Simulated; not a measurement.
# Cu4Nd4Mg2, r2SCAN: a self-consistent calculation at fixed positions

Program: an electronic-structure code (development build), plane waves with its own PAW datasets. The cell is a known structure type with other elements put in, at an estimated volume. It was generated, and needn't be a real material.

## Input

Lengths are in Å, energies in eV and positions fractional. Keys for the starting density, mixing and convergence are left out.

```yaml
crystal:
  lattice:
    - [7.787249, 0.0, 0.0]
    - [0.0, 7.787249, 0.0]
    - [0.0, 0.0, 3.89623]
  atoms:
    - { symbol: Cu, position: [0.3805, 0.8805, 0.0] }
    - { symbol: Cu, position: [0.1195, 0.3805, 0.0] }
    - { symbol: Cu, position: [0.6195, 0.1195, 0.0] }
    - { symbol: Cu, position: [0.8805, 0.6195, 0.0] }
    - { symbol: Nd, position: [0.17368, 0.67368, 0.5] }
    - { symbol: Nd, position: [0.32632, 0.17368, 0.5] }
    - { symbol: Nd, position: [0.82632, 0.32632, 0.5] }
    - { symbol: Nd, position: [0.67368, 0.82632, 0.5] }
    - { symbol: Mg, position: [0.0, 0.0, 0.0] }
    - { symbol: Mg, position: [0.5, 0.5, 0.0] }
kpoints:
  mp_grid: { grid: [3, 3, 5], shift: [0.5, 0.5, 0.5] }
magnetization:
  spin_polarized: false
scf:
  occupations: { method: fermi_dirac, width: 0.0308 }
  lower_state_search: standard
hamiltonian:
  pseudopotentials: { kind: paw }
  xc: r2scan
basis:
  ecutwfc: 500
```

## Result

- Free energy: -59748.1050 eV per cell, -5974.8105 eV per atom (its zero depends on the PAW datasets)
- Energy extrapolated to zero smearing: -59747.9804 eV per cell
- Valence electrons: 152
- k-points at the start of the run: 23 (the crystal's symmetry wasn't imposed)
- Spin: not polarised

Electrons near each atom are the smooth valence density's integral over a sphere (radii in Å: Cu 1.40, Nd 1.40, Mg 1.40). The spheres may overlap, only waves up to 11 Å⁻¹ are summed, and the values aren't ionic charges.

| Atom | Electrons |
|---|---|
| Cu 1 | 18.52 |
| Cu 2 | 18.52 |
| Cu 3 | 18.52 |
| Cu 4 | 18.52 |
| Nd 5 | 11.49 |
| Nd 6 | 11.49 |
| Nd 7 | 11.49 |
| Nd 8 | 11.49 |
| Mg 9 | 8.87 |
| Mg 10 | 8.87 |

Long-wave Fourier components of the smooth valence density, as its integral over the cell times exp(-iG·r), in electrons:

| h k l | d, Å | Re | Im |
|---|---|---|---|
| 1 1 0 | 5.506 | -28.9 | 0.00 |
| 1 -1 0 | 5.506 | -28.9 | 0.00 |
| 0 0 1 | 3.896 | 46.1 | 0.00 |
| 0 2 0 | 3.894 | 0.62 | 0.00 |
| 2 0 0 | 3.894 | 0.62 | 0.00 |
| 1 2 0 | 3.483 | 19.9 | 0.00 |
| 1 -2 0 | 3.483 | -19.9 | 0.00 |
| 2 1 0 | 3.483 | -19.9 | 0.00 |
| 2 -1 0 | 3.483 | 19.9 | 0.00 |
| 1 1 1 | 3.180 | -11.5 | 0.00 |
| 1 1 -1 | 3.180 | -11.5 | 0.00 |
| 1 -1 1 | 3.180 | -11.5 | 0.00 |
| 1 -1 -1 | 3.180 | -11.5 | 0.00 |
| 0 2 1 | 2.754 | 30.8 | 0.00 |

This state isn't known to be the ground state.
